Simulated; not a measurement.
# Nd2Cl2O4H4, PBE: a self-consistent calculation at fixed positions

Program: an electronic-structure code (development build), plane waves with its own PAW datasets. The cell matches entry 4315690 of the Crystallography Open Database, at 1.002 times its volume per atom.

## Input

Lengths are in Å, energies in eV and positions fractional. Keys for the starting density, mixing and convergence are left out.

```yaml
crystal:
  lattice:
    - [6.202488, 0.0, 0.0]
    - [0.0, 3.873803, 0.0]
    - [-2.696611, 0.0, 6.259049]
  atoms:
    - { symbol: Nd, position: [0.31163, 0.25, 0.13384] }
    - { symbol: Nd, position: [0.68837, 0.75, 0.86616] }
    - { symbol: Cl, position: [0.2465, 0.75, 0.4404] }
    - { symbol: Cl, position: [0.7535, 0.25, 0.5596] }
    - { symbol: O, position: [0.0995, 0.75, 0.9196] }
    - { symbol: O, position: [0.9005, 0.25, 0.0804] }
    - { symbol: H, position: [0.1131, 0.75, 0.781] }
    - { symbol: H, position: [0.8869, 0.25, 0.219] }
    - { symbol: O, position: [0.5752, 0.75, 0.1665] }
    - { symbol: O, position: [0.4248, 0.25, 0.8335] }
    - { symbol: H, position: [0.7117, 0.75, 0.3033] }
    - { symbol: H, position: [0.2883, 0.25, 0.6967] }
kpoints:
  mp_grid: { grid: [3, 5, 3], shift: [0.5, 0.5, 0.0] }
magnetization:
  spin_polarized: false
scf:
  occupations: { method: fermi_dirac }
  lower_state_search: "off"
hamiltonian:
  pseudopotentials: { kind: paw }
  xc: pbe
basis:
  ecutwfc: 420
```

## Result

- Free energy: -19165.0672 eV per cell, -1597.0889 eV per atom (its zero depends on the PAW datasets)
- Energy extrapolated to zero smearing: -19164.4393 eV per cell
- Valence electrons: 70
- k-points at the start of the run: 15
- Spin: not polarised

Electrons near each atom are the smooth valence density's integral over a sphere (radii in Å: Nd 1.40, Cl 1.28, O 0.95, H 0.66). The spheres may overlap, only waves up to 11 Å⁻¹ are summed, and the values aren't ionic charges.

| Atom | Electrons |
|---|---|
| Nd 1 | 11.45 |
| Nd 2 | 11.45 |
| Cl 3 | 6.24 |
| Cl 4 | 6.24 |
| O 5 | 5.85 |
| O 6 | 5.85 |
| H 7 | 1.02 |
| H 8 | 1.02 |
| O 9 | 5.85 |
| O 10 | 5.85 |
| H 11 | 1.02 |
| H 12 | 1.02 |

Long-wave Fourier components of the smooth valence density, as its integral over the cell times exp(-iG·r), in electrons:

| h k l | d, Å | Re | Im |
|---|---|---|---|
| 0 0 1 | 6.259 | 19.3 | 0.00 |
| 1 0 0 | 5.696 | -8.04 | 0.00 |
| 1 0 -1 | 5.411 | 6.61 | 0.00 |
| 1 0 1 | 3.568 | -6.81 | 0.00 |
| 1 0 -2 | 3.361 | 8.51 | 0.00 |
| 0 1 1 | 3.294 | -4.30 | 0.00 |
| 0 1 -1 | 3.294 | 4.30 | 0.00 |
| 1 1 0 | 3.203 | -4.48 | 0.00 |
| 1 -1 0 | 3.203 | 4.48 | 0.00 |
| 1 1 -1 | 3.150 | -4.51 | 0.00 |
| 1 -1 -1 | 3.150 | 4.51 | 0.00 |
| 0 0 2 | 3.130 | 2.52 | 0.00 |
| 2 0 -1 | 3.095 | 0.70 | 0.00 |
| 2 0 0 | 2.848 | -8.05 | 0.00 |

This state isn't known to be the ground state.
